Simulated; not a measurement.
# Ag2Hg2As2S6, r2SCAN: a self-consistent calculation at fixed positions

Program: an electronic-structure code (development build), plane waves with its own PAW datasets. The cell is a slab in vacuum. It was generated, and needn't be a real material.

## Input

Lengths are in Å, energies in eV and positions fractional. Keys for the starting density, mixing and convergence are left out.

```yaml
crystal:
  lattice:
    - [6.339363, 0.0, 0.0]
    - [1.597832, -7.488897, 0.0]
    - [0.0, 0.0, 22.0860055]
  atoms:
    - { symbol: Ag, position: [0.243607, 0.933762, 0.53680328] }
    - { symbol: Ag, position: [0.310528, 0.423865, 0.5316686] }
    - { symbol: Hg, position: [0.79861, 0.486368, 0.61514091] }
    - { symbol: Hg, position: [0.780923, 0.808684, 0.46636249] }
    - { symbol: As, position: [0.311222, 0.714853, 0.38485909] }
    - { symbol: As, position: [0.849466, 0.296491, 0.45592951] }
    - { symbol: S, position: [0.023049, 0.595089, 0.40125031] }
    - { symbol: S, position: [0.051636, 0.099944, 0.39933655] }
    - { symbol: S, position: [0.613809, 0.122494, 0.4750217] }
    - { symbol: S, position: [0.929718, 0.747607, 0.57752316] }
    - { symbol: S, position: [0.444648, 0.677133, 0.47938554] }
    - { symbol: S, position: [0.04074, 0.242937, 0.54146527] }
kpoints:
  mp_grid: { grid: [3, 3, 1], shift: [0.0, 0.0, 0.0] }
magnetization:
  spin_polarized: false
scf:
  occupations: { method: fermi_dirac }
  lower_state_search: "off"
hamiltonian:
  pseudopotentials: { kind: paw }
  xc: r2scan
efield:
  axis: 3
  dipole_correction: true
basis:
  ecutwfc: 500
```

## Result

- Free energy: -58024.8043 eV per cell, -4835.4004 eV per atom (its zero depends on the PAW datasets)
- Energy extrapolated to zero smearing: -58024.7129 eV per cell
- Valence electrons: 144
- k-points at the start of the run: 5
- Spin: not polarised

Electrons near each atom are the smooth valence density's integral over a sphere (radii in Å: Ag 1.40, Hg 1.40, As 1.40, S 1.32). The spheres may overlap, only waves up to 11 Å⁻¹ are summed, and the values aren't ionic charges.

| Atom | Electrons |
|---|---|
| Ag 1 | 17.96 |
| Ag 2 | 17.94 |
| Hg 3 | 18.50 |
| Hg 4 | 18.65 |
| As 5 | 13.89 |
| As 6 | 14.30 |
| S 7 | 5.32 |
| S 8 | 5.26 |
| S 9 | 5.35 |
| S 10 | 5.17 |
| S 11 | 5.43 |
| S 12 | 5.43 |

Long-wave Fourier components of the smooth valence density, as its integral over the cell times exp(-iG·r), in electrons:

| h k l | d, Å | Re | Im |
|---|---|---|---|
| 0 0 1 | 22.086 | -129 | -1.28 |
| 0 0 2 | 11.043 | 89.7 | 1.89 |
| 0 1 0 | 7.489 | -16.5 | 15.6 |
| 0 0 3 | 7.362 | -44.5 | -1.54 |
| 0 1 1 | 7.092 | 19.7 | -22.2 |
| 0 1 -1 | 7.092 | 2.84 | -2.36 |
| 1 0 0 | 6.200 | 16.6 | -0.01 |
| 0 1 2 | 6.198 | -11.1 | 18.5 |
| 0 1 -2 | 6.198 | 13.7 | -10.5 |
| 1 0 1 | 5.969 | -20.9 | 2.75 |
| 1 0 -1 | 5.969 | -6.25 | -0.70 |
| 0 0 4 | 5.521 | 10.5 | 0.42 |
| 1 0 2 | 5.406 | 10.9 | -5.33 |
| 1 0 -2 | 5.406 | 0.95 | -1.63 |

This state isn't known to be the ground state.
